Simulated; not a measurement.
# TiS2, ωPBEh: a self-consistent calculation at fixed positions

Program: an electronic-structure code (development build), plane waves with its own PAW datasets. The cell is a known structure type with other elements put in, at an estimated volume. It was generated, and needn't be a real material.

## Input

Lengths are in Å, energies in eV and positions fractional. Keys for the starting density, mixing and convergence are left out.

```yaml
crystal:
  lattice:
    - [3.335369, 0.0, 0.0]
    - [-1.667685, 2.888518, 0.0]
    - [0.0, 0.0, 5.781307]
  atoms:
    - { symbol: Ti, position: [0.0, 0.0, 0.0] }
    - { symbol: S, position: [0.3333, 0.6667, 0.25] }
    - { symbol: S, position: [0.6667, 0.3333, 0.75] }
kpoints:
  mp_grid: { grid: [4, 4, 2], shift: [0, 0, 0] }
magnetization:
  spin_polarized: false
scf:
  occupations: { method: fermi_dirac }
hamiltonian:
  pseudopotentials: { kind: paw }
  xc: wpbeh
basis:
  ecutwfc: 420
```

## Result

The hybrid ran on the mesh above. Its free energy and density were then corrected to a 6×6×3 mesh, by adding the change that a PBE run showed between the two meshes.

- Free energy: -4310.5311 eV per cell, -1436.8437 eV per atom (its zero depends on the PAW datasets)
- Valence electrons: 24
- k-points at the start of the run: 14
- Spin: not polarised

Electrons near each atom are the smooth valence density's integral over a sphere (radii in Å: Ti 1.40, S 1.32). The spheres may overlap, only waves up to 11 Å⁻¹ are summed, and the values aren't ionic charges.

| Atom | Electrons |
|---|---|
| Ti 1 | 11.09 |
| S 2 | 5.43 |
| S 3 | 5.43 |

Long-wave Fourier components of the smooth valence density, as its integral over the cell times exp(-iG·r), in electrons:

| h k l | d, Å | Re | Im |
|---|---|---|---|
| 0 0 1 | 5.781 | 10.1 | 0.00 |
| 0 0 2 | 2.891 | 2.03 | 0.00 |
| 1 0 0 | 2.889 | 4.47 | 0.00 |
| 0 1 0 | 2.889 | 4.47 | 0.00 |
| 1 -1 0 | 2.889 | 4.47 | 0.00 |
| 1 0 1 | 2.584 | 2.84 | 0.00 |
| 1 0 -1 | 2.584 | 9.61 | 0.00 |
| 0 1 1 | 2.584 | 9.61 | 0.00 |
| 0 1 -1 | 2.584 | 2.84 | 0.00 |
| 1 -1 1 | 2.584 | 9.61 | 0.00 |
| 1 -1 -1 | 2.584 | 2.85 | 0.00 |
| 0 1 2 | 2.043 | 5.92 | 0.00 |
| 0 1 -2 | 2.043 | 5.62 | 0.00 |
| 1 0 2 | 2.043 | 5.62 | 0.00 |

This state isn't known to be the ground state.
